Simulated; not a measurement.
# In3Rh3Dy3, a composed functional: a self-consistent calculation at fixed positions

Program: an electronic-structure code (development build), plane waves with its own PAW datasets. The cell is disordered. It was generated, and needn't be a real material.

## Input

Lengths are in Å, energies in eV and positions fractional. Keys for the starting density, mixing and convergence are left out.

```yaml
crystal:
  lattice:
    - [5.107064, -0.899874, 0.294994]
    - [-0.76386, 6.787278, -0.400116]
    - [-1.369207, 0.261276, 5.919904]
  atoms:
    - { symbol: In, position: [0.066538, 0.814248, 0.86881] }
    - { symbol: In, position: [0.55471, 0.110242, 0.841622] }
    - { symbol: In, position: [0.718765, 0.468186, 0.660136] }
    - { symbol: Rh, position: [0.88347, 0.992953, 0.16618] }
    - { symbol: Rh, position: [0.635038, 0.619584, 0.26212] }
    - { symbol: Rh, position: [0.473499, 0.21826, 0.277303] }
    - { symbol: Dy, position: [0.053238, 0.429227, 0.090378] }
    - { symbol: Dy, position: [0.271191, 0.810684, 0.448785] }
    - { symbol: Dy, position: [0.038949, 0.181504, 0.620657] }
kpoints:
  mp_grid: { grid: [4, 3, 3], shift: [0.0, 0.5, 0.0] }
magnetization:
  spin_polarized: false
scf:
  occupations: { method: fermi_dirac }
  lower_state_search: "off"
hamiltonian:
  pseudopotentials: { kind: paw }
  xc:
    exchange: { pbe: { weight: 1.0, kappa: 0.83, mu: 0.1097 } }
    correlation: lyp
basis:
  ecutwfc: 420
```

## Result

- Free energy: -66812.3229 eV per cell, -7423.5914 eV per atom (its zero depends on the PAW datasets)
- Energy extrapolated to zero smearing: -66811.1440 eV per cell
- Valence electrons: 150
- k-points at the start of the run: 19
- Spin: not polarised

Electrons near each atom are the smooth valence density's integral over a sphere (radii in Å: In 1.40, Rh 1.40, Dy 1.40). The spheres may overlap, only waves up to 11 Å⁻¹ are summed, and the values aren't ionic charges.

| Atom | Electrons |
|---|---|
| In 1 | 11.72 |
| In 2 | 11.79 |
| In 3 | 11.75 |
| Rh 4 | 16.23 |
| Rh 5 | 16.18 |
| Rh 6 | 16.12 |
| Dy 7 | 18.03 |
| Dy 8 | 17.97 |
| Dy 9 | 18.02 |

Long-wave Fourier components of the smooth valence density, as its integral over the cell times exp(-iG·r), in electrons:

| h k l | d, Å | Re | Im |
|---|---|---|---|
| 0 1 0 | 6.553 | 7.27 | -10.3 |
| 0 0 1 | 5.984 | -2.93 | -18.9 |
| 1 0 0 | 4.899 | 14.0 | 1.73 |
| 1 -1 0 | 4.611 | -2.42 | -10.3 |
| 0 1 -1 | 4.512 | -11.0 | -10.4 |
| 0 1 1 | 4.332 | 4.38 | 3.27 |
| 1 0 -1 | 4.172 | 10.6 | -2.50 |
| 1 -1 -1 | 3.925 | -9.62 | 19.1 |
| 1 0 1 | 3.498 | 14.5 | 22.5 |
| 1 1 0 | 3.474 | 10.0 | -9.32 |
| 1 -1 1 | 3.430 | 3.68 | -3.96 |
| 0 2 0 | 3.276 | -4.98 | -4.43 |
| 1 1 -1 | 3.218 | -27.6 | 23.0 |
| 1 -2 0 | 3.178 | -7.88 | 5.22 |

This state isn't known to be the ground state.
